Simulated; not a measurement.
# S4N4C4Ca2, r2SCAN: a self-consistent calculation at fixed positions

Program: an electronic-structure code (development build), plane waves with its own PAW datasets. The cell is strained, with displaced atoms. It was generated, and needn't be a real material.

## Input

Lengths are in Å, energies in eV and positions fractional. Keys for the starting density, mixing and convergence are left out.

```yaml
crystal:
  lattice:
    - [4.919427, 3.325386, 0.007282]
    - [4.847329, -3.217452, 0.002193]
    - [0.106649, -0.004971, -7.925088]
  atoms:
    - { symbol: S, position: [0.74126, 0.853727, 0.325375] }
    - { symbol: S, position: [0.149634, 0.26155, 0.177622] }
    - { symbol: S, position: [0.262623, 0.146491, 0.666762] }
    - { symbol: S, position: [0.852219, 0.742367, 0.823265] }
    - { symbol: "N", position: [0.766534, 0.351452, 0.551807] }
    - { symbol: "N", position: [0.664351, 0.2336, 0.948067] }
    - { symbol: "N", position: [0.232705, 0.659317, 0.447772] }
    - { symbol: "N", position: [0.342818, 0.765422, 0.051646] }
    - { symbol: C, position: [0.9688, 0.258879, 0.608096] }
    - { symbol: C, position: [0.745072, 0.022801, 0.894803] }
    - { symbol: C, position: [0.020233, 0.75367, 0.39592] }
    - { symbol: C, position: [0.250233, 0.981768, 0.103536] }
    - { symbol: Ca, position: [0.592459, 0.414665, 0.254487] }
    - { symbol: Ca, position: [0.411313, 0.599472, 0.749223] }
kpoints:
  mp_grid: { grid: [4, 4, 3], shift: [0.5, 0.5, 0.5] }
magnetization:
  spin_polarized: false
scf:
  occupations: { method: cold, width: 0.1264 }
  lower_state_search: "off"
hamiltonian:
  pseudopotentials: { kind: paw }
  xc: r2scan
basis:
  ecutwfc: 500
```

## Result

- Free energy: -9819.1515 eV per cell, -701.3680 eV per atom (its zero depends on the PAW datasets)
- Energy extrapolated to zero smearing: -9819.1515 eV per cell
- Valence electrons: 80
- k-points at the start of the run: 24
- Spin: not polarised

Electrons near each atom are the smooth valence density's integral over a sphere (radii in Å: S 1.32, N 1.02, C 1.06, Ca 1.40). The spheres may overlap, only waves up to 11 Å⁻¹ are summed, and the values aren't ionic charges.

| Atom | Electrons |
|---|---|
| S 1 | 5.66 |
| S 2 | 5.68 |
| S 3 | 5.58 |
| S 4 | 5.70 |
| N 5 | 5.29 |
| N 6 | 5.26 |
| N 7 | 5.20 |
| N 8 | 5.21 |
| C 9 | 4.65 |
| C 10 | 4.71 |
| C 11 | 4.58 |
| C 12 | 4.61 |
| Ca 13 | 8.29 |
| Ca 14 | 8.29 |

Long-wave Fourier components of the smooth valence density, as the integral over the cell of the density times exp(-iG·r), in electrons:

| h k l | d, Å | Re | Im |
|---|---|---|---|
| 0 0 1 | 7.925 | -0.59 | -0.03 |
| 1 0 0 | 5.491 | -5.85 | 0.43 |
| 0 1 0 | 5.380 | -5.87 | 0.69 |
| 1 1 0 | 4.882 | 15.5 | -0.97 |
| 1 0 1 | 4.526 | -7.33 | -0.10 |
| 1 0 -1 | 4.501 | -6.97 | 0.16 |
| 0 1 1 | 4.468 | 7.18 | 0.18 |
| 0 1 -1 | 4.434 | 8.08 | -0.21 |
| 1 1 1 | 4.180 | 0.37 | 0.20 |
| 1 1 -1 | 4.134 | -0.15 | 0.08 |
| 0 0 2 | 3.963 | -6.17 | 0.18 |
| 1 -1 0 | 3.271 | -0.26 | -0.03 |
| 1 0 2 | 3.222 | -5.38 | -0.39 |
| 1 0 -2 | 3.204 | 18.3 | -0.15 |

This state isn't known to be the ground state.
